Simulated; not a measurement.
# Rh, a composed functional: a self-consistent calculation at fixed positions

Program: an electronic-structure code (development build), plane waves with its own PAW datasets. The cell is a known structure type with other elements put in, then strained and with its atoms displaced. It was generated, and needn't be a real material.

## Input

Lengths are in Å, energies in eV and positions fractional. Keys for the starting density, mixing and convergence are left out.

```yaml
crystal:
  lattice:
    - [-1.825804, 1.820446, 1.802045]
    - [1.791172, -1.798005, 1.744972]
    - [1.813214, 1.785414, -1.779604]
  atoms:
    - { symbol: Rh, position: [0.905875, 0.996486, 0.025973] }
kpoints:
  mp_grid: { grid: [7, 7, 7], shift: [0.5, 0.5, 0.5] }
magnetization:
  spin_polarized: false
scf:
  occupations: { method: fermi_dirac }
  lower_state_search: "off"
hamiltonian:
  pseudopotentials: { kind: paw }
  xc: { exchange: b88, correlation: pbe }
basis:
  ecutwfc: 420
```

## Result

- Free energy: -6418.2837 eV per cell, -6418.2837 eV per atom (its zero depends on the PAW datasets)
- Energy extrapolated to zero smearing: -6418.2158 eV per cell
- Valence electrons: 17
- k-points at the start of the run: 172
- Spin: not polarised

Electrons near each atom are the smooth valence density's integral over a sphere (radii in Å: Rh 1.40). The spheres may overlap, only waves up to 11 Å⁻¹ are summed, and the values aren't ionic charges.

| Atom | Electrons |
|---|---|
| Rh 1 | 15.63 |

Long-wave Fourier components of the smooth valence density, as its integral over the cell times exp(-iG·r), in electrons:

| h k l | d, Å | Re | Im |
|---|---|---|---|
| 1 -1 0 | 2.558 | 7.70 | 4.93 |
| 1 0 -1 | 2.553 | 6.64 | 6.25 |
| 1 0 0 | 2.544 | 7.55 | 5.07 |
| 0 0 1 | 2.540 | 8.95 | -1.47 |
| 0 1 -1 | 2.513 | 8.82 | 1.65 |
| 0 1 0 | 2.504 | 8.93 | 0.20 |
| 1 -1 1 | 1.803 | 5.22 | 2.25 |
| 1 -1 -1 | 1.802 | 4.22 | 3.80 |
| 1 1 -1 | 1.773 | 3.94 | 3.87 |
| 2 -1 -1 | 1.484 | 0.91 | 3.61 |
| 2 -1 0 | 1.482 | 1.48 | 3.41 |
| 2 0 -1 | 1.473 | 0.82 | 3.57 |
| 1 0 -2 | 1.470 | 2.21 | 2.89 |
| 1 0 1 | 1.466 | 3.29 | 1.50 |

This state isn't known to be the ground state.
